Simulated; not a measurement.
# ScO2, r2SCAN: a self-consistent calculation at fixed positions

Program: an electronic-structure code (development build), plane waves with its own PAW datasets. The system is an isolated atom, molecule or cluster in a periodic box.

## Input

Lengths are in Å, energies in eV and positions fractional. Keys for the starting density, mixing and convergence are left out.

```yaml
crystal:
  lattice:
    - [12.289919, 0.0, 0.0]
    - [0.0, 14.309012, 0.0]
    - [0.0, 0.0, 14.761997]
  atoms:
    - { symbol: Sc, position: [0.500797633, 0.498129933, 0.507749534] }
    - { symbol: O, position: [0.527799642, 0.405569865, 0.393124592] }
    - { symbol: O, position: [0.472200358, 0.594430135, 0.606875408] }
kpoints:
  mp_grid: { grid: [1, 1, 1], shift: [0.0, 0.0, 0.0] }
magnetization:
  spin_polarized: false
scf:
  occupations: { method: fermi_dirac, width: 0.0146 }
  lower_state_search: "off"
hamiltonian:
  pseudopotentials: { kind: paw }
  xc: r2scan
total_charge: 1
basis:
  ecutwfc: 500
```

## Result

- Free energy: -3263.5176 eV per cell, -1087.8392 eV per atom (its zero depends on the PAW datasets)
- Energy extrapolated to zero smearing: -3263.4909 eV per cell
- Valence electrons: 22
- k-points at the start of the run: 1
- Spin: not polarised

Electrons near each atom are the smooth valence density's integral over a sphere (radii in Å: Sc 1.40, O 0.95). The spheres may overlap, only waves up to 11 Å⁻¹ are summed, and the values aren't ionic charges.

| Atom | Electrons |
|---|---|
| Sc 1 | 9.23 |
| O 2 | 5.24 |
| O 3 | 5.30 |

Long-wave Fourier components of the smooth valence density, as its integral over the cell times exp(-iG·r), in electrons:

| h k l | d, Å | Re | Im |
|---|---|---|---|
| 0 0 1 | 14.762 | -18.9 | 0.47 |
| 0 1 0 | 14.309 | -19.5 | -0.07 |
| 1 0 0 | 12.290 | -21.3 | 0.04 |
| 0 1 1 | 10.274 | 12.7 | -0.38 |
| 0 1 -1 | 10.274 | 21.2 | 0.54 |
| 1 0 1 | 9.445 | 19.7 | -0.50 |
| 1 0 -1 | 9.445 | 17.0 | 0.42 |
| 1 1 0 | 9.323 | 20.1 | 0.04 |
| 1 -1 0 | 9.323 | 17.7 | -0.11 |
| 1 1 1 | 7.883 | -14.3 | 0.41 |
| 1 1 -1 | 7.883 | -20.4 | -0.49 |
| 1 -1 1 | 7.883 | -20.7 | 0.56 |
| 1 -1 -1 | 7.883 | -10.4 | -0.34 |
| 0 0 2 | 7.381 | 11.4 | -0.88 |

This state isn't known to be the ground state.
